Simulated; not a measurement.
# N2Cl2Sr4Se2Lu2, RPBE: a self-consistent calculation at fixed positions

Program: an electronic-structure code (development build), plane waves with its own PAW datasets. The cell is a stack of two films. It was generated, and needn't be a real material.

## Input

Lengths are in Å, energies in eV and positions fractional. Keys for the starting density, mixing and convergence are left out.

```yaml
crystal:
  lattice:
    - [4.080128, -0.003288, -0.006779]
    - [2.037214, 3.351252, 0.136116]
    - [-0.036957, 0.878208, 20.811536]
  atoms:
    - { symbol: "N", position: [0.67093, 0.893204, 0.220085] }
    - { symbol: "N", position: [0.305279, 0.615142, 0.542762] }
    - { symbol: Cl, position: [0.366114, 0.649581, 0.055361] }
    - { symbol: Cl, position: [0.945662, 0.287742, 0.383326] }
    - { symbol: Sr, position: [0.28836, 0.705553, 0.279557] }
    - { symbol: Sr, position: [0.951698, 0.354616, 0.603768] }
    - { symbol: Sr, position: [0.951535, 0.311825, 0.156087] }
    - { symbol: Sr, position: [0.6982, 0.904695, 0.47486] }
    - { symbol: Se, position: [0.127496, 0.743139, 0.780713] }
    - { symbol: Se, position: [0.453929, 0.029785, 0.93354] }
    - { symbol: Lu, position: [0.467168, 0.030232, 0.726087] }
    - { symbol: Lu, position: [0.705388, 0.462114, 0.863582] }
kpoints:
  mp_grid: { grid: [5, 5, 1], shift: [0.0, 0.5, 0.0] }
magnetization:
  spin_polarized: false
scf:
  occupations: { method: fermi_dirac, width: 0.028 }
  lower_state_search: "off"
hamiltonian:
  pseudopotentials: { kind: paw }
  xc: rpbe
basis:
  ecutwfc: 420
```

## Result

- Free energy: -57592.0527 eV per cell, -4799.3377 eV per atom (its zero depends on the PAW datasets)
- Energy extrapolated to zero smearing: -57592.0422 eV per cell
- Valence electrons: 146
- k-points at the start of the run: 13
- Spin: not polarised

Electrons near each atom are the smooth valence density's integral over a sphere (radii in Å: N 1.02, Cl 1.28, Sr 1.40, Se 1.40, Lu 1.40). The spheres may overlap, only waves up to 11 Å⁻¹ are summed, and the values aren't ionic charges.

| Atom | Electrons |
|---|---|
| N 1 | 4.70 |
| N 2 | 4.66 |
| Cl 3 | 6.23 |
| Cl 4 | 6.30 |
| Sr 5 | 8.20 |
| Sr 6 | 8.20 |
| Sr 7 | 8.12 |
| Sr 8 | 8.13 |
| Se 9 | 15.50 |
| Se 10 | 15.11 |
| Lu 11 | 23.16 |
| Lu 12 | 23.05 |

Long-wave Fourier components of the smooth valence density, as its integral over the cell times exp(-iG·r), in electrons:

| h k l | d, Å | Re | Im |
|---|---|---|---|
| 0 0 1 | 20.757 | 13.8 | 41.2 |
| 0 0 2 | 10.379 | -25.6 | 20.5 |
| 0 0 3 | 6.919 | -19.9 | 0.10 |
| 0 0 4 | 5.189 | 6.82 | 5.66 |
| 0 0 5 | 4.151 | -14.0 | 11.2 |
| 1 0 0 | 3.485 | -21.3 | 3.33 |
| 1 1 0 | 3.481 | -9.74 | -17.3 |
| 1 0 -1 | 3.464 | -13.8 | 21.4 |
| 0 0 6 | 3.459 | -21.7 | -13.8 |
| 1 1 1 | 3.456 | 5.55 | -21.7 |
| 1 0 1 | 3.411 | -13.0 | -14.8 |
| 1 1 -1 | 3.410 | 1.54 | -0.23 |
| 1 0 -2 | 3.351 | 14.1 | 15.8 |
| 0 1 1 | 3.346 | -4.37 | 5.26 |

This state isn't known to be the ground state.
